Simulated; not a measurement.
# Ba2CaOsO6, r2SCAN: a self-consistent calculation at fixed positions

Program: an electronic-structure code (development build), plane waves with its own PAW datasets. The cell is a slab in vacuum. It was generated, and needn't be a real material.

## Input

Lengths are in Å, energies in eV and positions fractional. Keys for the starting density, mixing and convergence are left out.

```yaml
crystal:
  lattice:
    - [5.829761, 0.0, 0.0]
    - [2.911338, -5.064708, 0.0]
    - [0.0, 0.0, 20.67090708]
  atoms:
    - { symbol: Ba, position: [0.292671, 0.281498, 0.42120617] }
    - { symbol: Ba, position: [0.953605, 0.984617, 0.53319707] }
    - { symbol: Ca, position: [0.596544, 0.649409, 0.46889103] }
    - { symbol: Os, position: [0.302, 0.288217, 0.58879405] }
    - { symbol: O, position: [0.292342, 0.794197, 0.41295599] }
    - { symbol: O, position: [0.819109, 0.277398, 0.412661] }
    - { symbol: O, position: [0.971198, 0.461216, 0.53518233] }
    - { symbol: O, position: [0.470529, 0.973176, 0.53703134] }
    - { symbol: O, position: [0.45318, 0.452033, 0.53966829] }
    - { symbol: O, position: [0.814275, 0.809199, 0.41120595] }
kpoints:
  mp_grid: { grid: [4, 4, 1], shift: [0.5, 0.0, 0.0] }
magnetization:
  spin_polarized: false
scf:
  occupations: { method: fermi_dirac }
  lower_state_search: "off"
hamiltonian:
  pseudopotentials: { kind: paw }
  xc: r2scan
efield:
  axis: 3
  dipole_correction: true
  amplitude: 0.01
basis:
  ecutwfc: 500
```

## Result

- Free energy: -28554.5907 eV per cell, -2855.4591 eV per atom (its zero depends on the PAW datasets)
- Energy extrapolated to zero smearing: -28554.3307 eV per cell
- Valence electrons: 82
- k-points at the start of the run: 8
- Spin: not polarised

Electrons near each atom are the smooth valence density's integral over a sphere (radii in Å: Ba 1.40, Ca 1.40, Os 1.40, O 0.95). The spheres may overlap, only waves up to 11 Å⁻¹ are summed, and the values aren't ionic charges.

| Atom | Electrons |
|---|---|
| Ba 1 | 7.33 |
| Ba 2 | 7.34 |
| Ca 3 | 9.17 |
| Os 4 | 15.00 |
| O 5 | 5.50 |
| O 6 | 5.41 |
| O 7 | 5.58 |
| O 8 | 5.67 |
| O 9 | 5.66 |
| O 10 | 5.38 |

Long-wave Fourier components of the smooth valence density, as its integral over the cell times exp(-iG·r), in electrons:

| h k l | d, Å | Re | Im |
|---|---|---|---|
| 0 0 1 | 20.671 | -73.8 | -1.52 |
| 0 0 2 | 10.335 | 52.1 | 1.90 |
| 0 0 3 | 6.890 | -24.5 | -0.33 |
| 0 0 4 | 5.168 | -0.43 | -3.28 |
| 0 1 0 | 5.065 | -5.18 | -8.65 |
| 1 0 0 | 5.054 | -8.30 | -8.67 |
| 1 1 0 | 5.051 | -10.6 | 0.98 |
| 0 1 1 | 4.919 | 12.7 | 5.20 |
| 0 1 -1 | 4.919 | -3.02 | 8.28 |
| 1 0 1 | 4.910 | 14.6 | 4.81 |
| 1 0 -1 | 4.910 | 0.79 | 8.79 |
| 1 1 1 | 4.907 | 3.83 | -5.84 |
| 1 1 -1 | 4.907 | 14.1 | 5.93 |
| 0 1 2 | 4.548 | -17.2 | 0.46 |

This state isn't known to be the ground state.
